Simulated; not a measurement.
# PdNiF6, r2SCAN: a self-consistent calculation at fixed positions

Program: an electronic-structure code (development build), plane waves with its own PAW datasets. The cell is a known structure type with other elements put in, at an estimated volume. It was generated, and needn't be a real material.

## Input

Lengths are in Å, energies in eV and positions fractional. Keys for the starting density, mixing and convergence are left out.

```yaml
crystal:
  lattice:
    - [4.954082, 0.0, 0.0]
    - [-2.477041, 4.290365, 0.0]
    - [0.0, -2.86024, 4.692513]
  atoms:
    - { symbol: Pd, position: [0.0, 0.0, 0.0] }
    - { symbol: Ni, position: [0.5, 0.0, 0.5] }
    - { symbol: F, position: [0.2743, 0.1651, 0.7361] }
    - { symbol: F, position: [0.571, 0.8453, 0.7361] }
    - { symbol: F, position: [0.8908, 0.4618, 0.7361] }
    - { symbol: F, position: [0.7257, 0.8349, 0.2639] }
    - { symbol: F, position: [0.429, 0.1547, 0.2639] }
    - { symbol: F, position: [0.1092, 0.5382, 0.2639] }
kpoints:
  mp_grid: { grid: [5, 5, 4], shift: [0.0, 0.5, 0.5] }
magnetization:
  spin_polarized: false
scf:
  occupations: { method: fermi_dirac }
  lower_state_search: "off"
hamiltonian:
  pseudopotentials: { kind: paw }
  xc: r2scan
basis:
  ecutwfc: 500
```

## Result

- Free energy: -17684.7588 eV per cell, -2210.5948 eV per atom (its zero depends on the PAW datasets)
- Energy extrapolated to zero smearing: -17684.6662 eV per cell
- Valence electrons: 78
- k-points at the start of the run: 50
- Spin: not polarised

Electrons near each atom are the smooth valence density's integral over a sphere (radii in Å: Pd 1.40, Ni 1.38, F 0.96). The spheres may overlap, only waves up to 11 Å⁻¹ are summed, and the values aren't ionic charges.

| Atom | Electrons |
|---|---|
| Pd 1 | 16.85 |
| Ni 2 | 18.37 |
| F 3 | 6.66 |
| F 4 | 6.66 |
| F 5 | 6.66 |
| F 6 | 6.66 |
| F 7 | 6.66 |
| F 8 | 6.66 |

Long-wave Fourier components of the smooth valence density, as its integral over the cell times exp(-iG·r), in electrons:

| h k l | d, Å | Re | Im |
|---|---|---|---|
| 0 0 1 | 4.692 | -4.30 | 0.00 |
| 0 1 -1 | 4.104 | -4.65 | 0.00 |
| 1 0 0 | 4.104 | -4.64 | 0.00 |
| 1 -1 0 | 4.104 | -4.65 | 0.00 |
| 0 1 0 | 3.663 | 28.4 | 0.00 |
| 1 0 -1 | 3.663 | 28.4 | 0.00 |
| 1 -1 1 | 3.663 | 28.4 | 0.00 |
| 0 1 -2 | 2.721 | 22.6 | 0.00 |
| 1 0 1 | 2.721 | 22.6 | 0.00 |
| 1 -1 -1 | 2.721 | 22.6 | 0.00 |
| 1 1 -1 | 2.477 | 7.73 | 0.00 |
| 1 -2 1 | 2.477 | 7.73 | 0.00 |
| 2 -1 0 | 2.477 | 7.73 | 0.00 |
| 0 1 1 | 2.354 | -0.06 | 0.00 |

This state isn't known to be the ground state.
